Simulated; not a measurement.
# KF6O, PBE: a self-consistent calculation at fixed positions

Program: an electronic-structure code (development build), plane waves with its own PAW datasets. The cell is a known structure type with other elements put in, at an estimated volume. It was generated, and needn't be a real material.

## Input

Lengths are in Å, energies in eV and positions fractional. Keys for the starting density, mixing and convergence are left out.

```yaml
crystal:
  lattice:
    - [0.0, 3.886342, 3.886342]
    - [3.886342, 0.0, 3.886342]
    - [3.886342, 3.886342, 0.0]
  atoms:
    - { symbol: K, position: [0.5, 0.5, 0.5] }
    - { symbol: F, position: [0.7971, 0.2029, 0.2029] }
    - { symbol: F, position: [0.2029, 0.7971, 0.2029] }
    - { symbol: F, position: [0.2029, 0.7971, 0.7971] }
    - { symbol: F, position: [0.7971, 0.2029, 0.7971] }
    - { symbol: F, position: [0.2029, 0.2029, 0.7971] }
    - { symbol: F, position: [0.7971, 0.7971, 0.2029] }
    - { symbol: O, position: [0.0, 0.0, 0.0] }
kpoints:
  mp_grid: { grid: [4, 4, 4], shift: [0.0, 0.0, 0.0] }
magnetization:
  spin_polarized: false
scf:
  occupations: { method: fermi_dirac }
  lower_state_search: "off"
hamiltonian:
  pseudopotentials: { kind: paw }
  xc: pbe
basis:
  ecutwfc: 420
```

## Result

- Free energy: -6936.7550 eV per cell, -867.0944 eV per atom (its zero depends on the PAW datasets)
- Energy extrapolated to zero smearing: -6936.6427 eV per cell
- Valence electrons: 57
- k-points at the start of the run: 8
- Spin: not polarised

Electrons near each atom are the smooth valence density's integral over a sphere (radii in Å: K 1.40, F 0.96, O 0.95). The spheres may overlap, only waves up to 11 Å⁻¹ are summed, and the values aren't ionic charges.

| Atom | Electrons |
|---|---|
| K 1 | 8.02 |
| F 2 | 6.62 |
| F 3 | 6.62 |
| F 4 | 6.62 |
| F 5 | 6.62 |
| F 6 | 6.62 |
| F 7 | 6.62 |
| O 8 | 5.56 |

Long-wave Fourier components of the smooth valence density, as its integral over the cell times exp(-iG·r), in electrons:

| h k l | d, Å | Re | Im |
|---|---|---|---|
| 0 0 1 | 4.488 | 9.02 | 0.00 |
| 0 1 0 | 4.488 | 9.02 | 0.00 |
| 1 0 0 | 4.488 | 9.02 | 0.00 |
| 1 1 1 | 4.488 | 9.02 | 0.00 |
| 0 1 1 | 3.886 | 24.5 | 0.00 |
| 1 0 1 | 3.886 | 24.5 | 0.00 |
| 1 1 0 | 3.886 | 24.5 | 0.00 |
| 0 1 -1 | 2.748 | 1.40 | 0.00 |
| 1 0 -1 | 2.748 | 1.40 | 0.00 |
| 1 1 2 | 2.748 | 1.40 | 0.00 |
| 1 2 1 | 2.748 | 1.40 | 0.00 |
| 1 -1 0 | 2.748 | 1.40 | 0.00 |
| 2 1 1 | 2.748 | 1.40 | 0.00 |
| 0 1 2 | 2.344 | -2.51 | 0.00 |

This state isn't known to be the ground state.
